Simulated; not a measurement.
# Tl3Pt3, a composed functional: a self-consistent calculation at fixed positions

Program: an electronic-structure code (development build), plane waves with its own PAW datasets. The cell is a slab in vacuum. It was generated, and needn't be a real material.

## Input

Lengths are in Å, energies in eV and positions fractional. Keys for the starting density, mixing and convergence are left out.

```yaml
crystal:
  lattice:
    - [4.696001, 0.0, 0.0]
    - [0.05156, 5.621642, 0.0]
    - [0.0, 0.0, 14.119522]
  atoms:
    - { symbol: Tl, position: [0.983762, 0.734045, 0.102158] }
    - { symbol: Tl, position: [0.968971, 0.908687, 0.279679] }
    - { symbol: Tl, position: [0.943833, 0.156059, 0.09749] }
    - { symbol: Pt, position: [0.936659, 0.430612, 0.27893] }
    - { symbol: Pt, position: [0.467529, 0.420582, 0.043253] }
    - { symbol: Pt, position: [0.451031, 0.930871, 0.182027] }
kpoints:
  mp_grid: { grid: [4, 3, 1], shift: [0.0, 0.0, 0.0] }
magnetization:
  spin_polarized: false
scf:
  occupations: { method: fermi_dirac, width: 0.1256 }
  lower_state_search: "off"
hamiltonian:
  pseudopotentials: { kind: paw }
  xc: { exchange: pbe, correlation: lda }
basis:
  ecutwfc: 420
```

## Result

- Free energy: -72457.4925 eV per cell, -12076.2488 eV per atom (its zero depends on the PAW datasets)
- Energy extrapolated to zero smearing: -72457.3742 eV per cell
- Valence electrons: 93
- k-points at the start of the run: 7
- Spin: not polarised

Electrons near each atom are the smooth valence density's integral over a sphere (radii in Å: Tl 1.40, Pt 1.40). The spheres may overlap, only waves up to 11 Å⁻¹ are summed, and the values aren't ionic charges.

| Atom | Electrons |
|---|---|
| Tl 1 | 11.58 |
| Tl 2 | 11.46 |
| Tl 3 | 11.55 |
| Pt 4 | 16.77 |
| Pt 5 | 16.72 |
| Pt 6 | 16.95 |

Long-wave Fourier components of the smooth valence density, as its integral over the cell times exp(-iG·r), in electrons:

| h k l | d, Å | Re | Im |
|---|---|---|---|
| 0 0 1 | 14.120 | 39.0 | -65.0 |
| 0 0 2 | 7.060 | -15.6 | -32.4 |
| 0 1 0 | 5.622 | -0.10 | -0.07 |
| 0 1 1 | 5.223 | 1.80 | -9.46 |
| 0 1 -1 | 5.223 | -6.58 | 3.41 |
| 0 0 3 | 4.707 | 2.74 | -4.20 |
| 1 0 0 | 4.696 | 13.4 | 4.46 |
| 1 0 1 | 4.456 | -3.42 | -19.0 |
| 1 0 -1 | 4.456 | -13.3 | 14.1 |
| 0 1 2 | 4.398 | -9.95 | -17.8 |
| 0 1 -2 | 4.398 | -15.7 | 0.12 |
| 1 0 2 | 3.910 | -20.2 | 2.99 |
| 1 0 -2 | 3.910 | -13.8 | -12.5 |
| 1 1 0 | 3.620 | 2.68 | -0.82 |

This state isn't known to be the ground state.
